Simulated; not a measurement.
# Sn2Zn2P4, a composed functional: a self-consistent calculation at fixed positions

Program: an electronic-structure code (development build), plane waves with its own PAW datasets. The cell is a known structure type with other elements put in, then strained and with its atoms displaced. It was generated, and needn't be a real material.

## Input

Lengths are in Å, energies in eV and positions fractional. Keys for the starting density, mixing and convergence are left out.

```yaml
crystal:
  lattice:
    - [-0.046772, 5.696968, -0.003224]
    - [5.587819, -0.046772, 0.027913]
    - [2.74434, 2.828122, -5.283951]
  atoms:
    - { symbol: Sn, position: [0.550574, 0.519902, 0.995726] }
    - { symbol: Sn, position: [0.32351, 0.787956, 0.447004] }
    - { symbol: Zn, position: [0.022111, 0.007573, 0.026646] }
    - { symbol: Zn, position: [0.756948, 0.290351, 0.512222] }
    - { symbol: P, position: [0.35355, 0.348018, 0.768685] }
    - { symbol: P, position: [0.604529, 0.131817, 0.225591] }
    - { symbol: P, position: [0.881722, 0.834416, 0.776348] }
    - { symbol: P, position: [0.156869, 0.620227, 0.21707] }
kpoints:
  mp_grid: { grid: [4, 4, 4], shift: [0.0, 0.0, 0.5] }
magnetization:
  spin_polarized: false
scf:
  occupations: { method: fermi_dirac, width: 0.0448 }
  lower_state_search: "off"
hamiltonian:
  pseudopotentials: { kind: paw }
  xc:
    exchange: { pbe: { weight: 1.0, kappa: 0.744, mu: 0.2604 } }
    correlation: lyp
basis:
  ecutwfc: 420
```

## Result

- Free energy: -21824.2580 eV per cell, -2728.0322 eV per atom (its zero depends on the PAW datasets)
- Energy extrapolated to zero smearing: -21824.2580 eV per cell
- Valence electrons: 72
- k-points at the start of the run: 32
- Spin: not polarised

Electrons near each atom are the smooth valence density's integral over a sphere (radii in Å: Sn 1.40, Zn 1.40, P 1.39). The spheres may overlap, only waves up to 11 Å⁻¹ are summed, and the values aren't ionic charges.

| Atom | Electrons |
|---|---|
| Sn 1 | 13.00 |
| Sn 2 | 12.77 |
| Zn 3 | 11.57 |
| Zn 4 | 11.27 |
| P 5 | 4.76 |
| P 6 | 5.44 |
| P 7 | 5.00 |
| P 8 | 4.81 |

Long-wave Fourier components of the smooth valence density, as its integral over the cell times exp(-iG·r), in electrons:

| h k l | d, Å | Re | Im |
|---|---|---|---|
| 0 0 1 | 5.296 | 2.84 | -4.20 |
| 1 0 1 | 5.019 | -0.80 | 1.94 |
| 1 0 0 | 5.015 | -5.19 | 1.23 |
| 0 1 0 | 4.962 | -1.04 | 1.63 |
| 0 1 1 | 4.922 | 2.96 | -2.18 |
| 1 -1 0 | 4.022 | 0.18 | -3.37 |
| 1 1 1 | 3.956 | -0.15 | -0.17 |
| 1 -1 1 | 3.215 | 34.8 | 6.73 |
| 1 -1 -1 | 3.191 | 31.7 | -11.6 |
| 1 1 0 | 3.179 | 30.2 | -4.91 |
| 1 1 2 | 3.160 | 32.8 | -19.6 |
| 1 0 2 | 3.002 | 2.94 | -0.61 |
| 1 0 -1 | 3.000 | 7.18 | -0.56 |
| 0 1 -1 | 2.998 | -2.33 | 4.01 |

This state isn't known to be the ground state.
